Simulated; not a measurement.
# FeCo, PBE with spin-orbit coupling: a self-consistent calculation at fixed positions

Program: an electronic-structure code (development build), plane waves with its own PAW datasets. The cell is a known structure type with other elements put in, at an estimated volume. It was generated, and needn't be a real material.

## Input

Lengths are in Å, energies in eV and positions fractional. Keys for the starting density, mixing and convergence are left out.

```yaml
crystal:
  lattice:
    - [2.59243764, 0.0, 0.0]
    - [0.0, 2.59243764, 0.0]
    - [0.0, 0.0, 3.66626046]
  atoms:
    - { symbol: Fe, position: [0.0, 0.0, 0.0], spin: 2.77, spin_axis: [0.0, 0.0, 1.0] }
    - { symbol: Co, position: [0.5, 0.5, 0.5], spin: 2.08, spin_axis: [0.86603, 0.0, -0.5] }
kpoints:
  mp_grid: { grid: [7, 7, 5], shift: [0.5, 0.5, 0.0] }
magnetization:
  noncollinear: true
  spin_orbit: true
scf:
  occupations: { method: fermi_dirac }
hamiltonian:
  pseudopotentials: { kind: paw_fr }
  xc: pbe
basis:
  ecutwfc: 420
```

## Result

The moments were held by a constraint that the input above leaves out: spin_locking {"lock_directions": true}.

- Free energy: -9606.7003 eV per cell, -4803.3501 eV per atom (its zero depends on the PAW datasets)
- Energy extrapolated to zero smearing: -9606.6370 eV per cell
- Valence electrons: 33
- k-points at the start of the run: 72
- Spin: spinor wavefunctions
- Total spin moment of the cell: about (0.0, 0.0, 2.5) μB

Electrons near each atom are the smooth valence density's integral over a sphere (radii in Å: Fe 1.40, Co 1.39). The spheres may overlap, only waves up to 11 Å⁻¹ are summed, and the values aren't ionic charges. The spin moments are the program's own, under a smooth weight round each atom that overlaps its neighbours', so an atom can show some of a neighbour's spin and they needn't add up to the total.

| Atom | Electrons | Spin moment (x, y, z), μB |
|---|---|---|
| Fe 1 | 15.69 | 0.00, 0.00, 2.46 |
| Co 2 | 16.79 | 0.00, 0.00, 0.03 |

Long-wave Fourier components of the smooth valence density, as its integral over the cell times exp(-iG·r), in electrons:

| h k l | d, Å | Re | Im |
|---|---|---|---|
| 0 0 1 | 3.666 | -1.17 | 0.00 |
| 0 1 0 | 2.592 | -1.21 | 0.00 |
| 1 0 0 | 2.592 | -1.21 | 0.00 |
| 0 1 1 | 2.117 | 18.8 | 0.00 |
| 0 1 -1 | 2.117 | 18.8 | 0.00 |
| 1 0 1 | 2.117 | 18.8 | 0.00 |
| 1 0 -1 | 2.117 | 18.8 | 0.00 |
| 1 1 0 | 1.833 | 16.4 | 0.00 |
| 1 -1 0 | 1.833 | 16.4 | 0.00 |
| 0 0 2 | 1.833 | 16.4 | 0.00 |
| 1 1 1 | 1.640 | -1.16 | 0.00 |
| 1 1 -1 | 1.640 | -1.16 | 0.00 |
| 1 -1 1 | 1.640 | -1.16 | 0.00 |
| 1 -1 -1 | 1.640 | -1.16 | 0.00 |
